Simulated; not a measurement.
# S4Tl2Bi2, PBE: a self-consistent calculation at fixed positions

Program: an electronic-structure code (development build), plane waves with its own PAW datasets. The cell is a crystal's, with a point defect. It was generated, and needn't be a real material.

## Input

Lengths are in Å, energies in eV and positions fractional. Keys for the starting density, mixing and convergence are left out.

```yaml
crystal:
  lattice:
    - [6.117096, 3.420648, 0.031742]
    - [-2.129291, 3.576981, -0.048118]
    - [0.116063, -2.416347, 7.312284]
  atoms:
    - { symbol: S, position: [0.270379, 0.778055, 0.458225] }
    - { symbol: Tl, position: [0.738475, 0.268216, 0.484663] }
    - { symbol: Bi, position: [0.005625, 0.941943, 0.99958] }
    - { symbol: Bi, position: [0.505834, 0.534377, 0.031401] }
    - { symbol: S, position: [0.128477, 0.392243, 0.797377] }
    - { symbol: Tl, position: [0.61932, 0.934676, 0.825273] }
    - { symbol: S, position: [0.319447, 0.159469, 0.231909] }
    - { symbol: S, position: [0.90575, 0.60763, 0.196437] }
kpoints:
  mp_grid: { grid: [3, 5, 3], shift: [0.5, 0.0, 0.5] }
magnetization:
  spin_polarized: false
scf:
  occupations: { method: fermi_dirac }
  lower_state_search: "off"
hamiltonian:
  pseudopotentials: { kind: paw }
  xc: pbe
basis:
  ecutwfc: 420
```

## Result

- Free energy: -51287.5035 eV per cell, -6410.9379 eV per atom (its zero depends on the PAW datasets)
- Energy extrapolated to zero smearing: -51287.4569 eV per cell
- Valence electrons: 80
- k-points at the start of the run: 23
- Spin: not polarised

Electrons near each atom are the smooth valence density's integral over a sphere (radii in Å: S 1.32, Tl 1.40, Bi 1.40). The spheres may overlap, only waves up to 11 Å⁻¹ are summed, and the values aren't ionic charges.

| Atom | Electrons |
|---|---|
| S 1 | 4.92 |
| Tl 2 | 11.13 |
| Bi 3 | 12.87 |
| Bi 4 | 12.84 |
| S 5 | 5.20 |
| Tl 6 | 11.42 |
| S 7 | 5.11 |
| S 8 | 5.29 |

Long-wave Fourier components of the smooth valence density, as its integral over the cell times exp(-iG·r), in electrons:

| h k l | d, Å | Re | Im |
|---|---|---|---|
| 0 0 1 | 7.292 | 18.6 | 0.14 |
| 1 0 0 | 6.927 | -4.04 | 8.26 |
| 1 0 -1 | 5.446 | 4.91 | -0.34 |
| 1 0 1 | 4.684 | -4.49 | -5.58 |
| 0 1 -1 | 4.025 | 3.29 | 5.13 |
| 0 1 0 | 3.977 | 3.29 | 1.06 |
| 0 0 2 | 3.646 | 15.5 | 5.44 |
| 1 -1 0 | 3.558 | 3.53 | 1.21 |
| 1 1 -1 | 3.499 | 4.14 | 10.1 |
| 2 0 0 | 3.463 | 6.77 | -7.32 |
| 1 -1 1 | 3.462 | 11.1 | -1.39 |
| 1 0 -2 | 3.446 | 2.88 | 6.70 |
| 1 1 0 | 3.349 | 10.8 | 2.23 |
| 2 0 -1 | 3.328 | 13.1 | -4.96 |

This state isn't known to be the ground state.
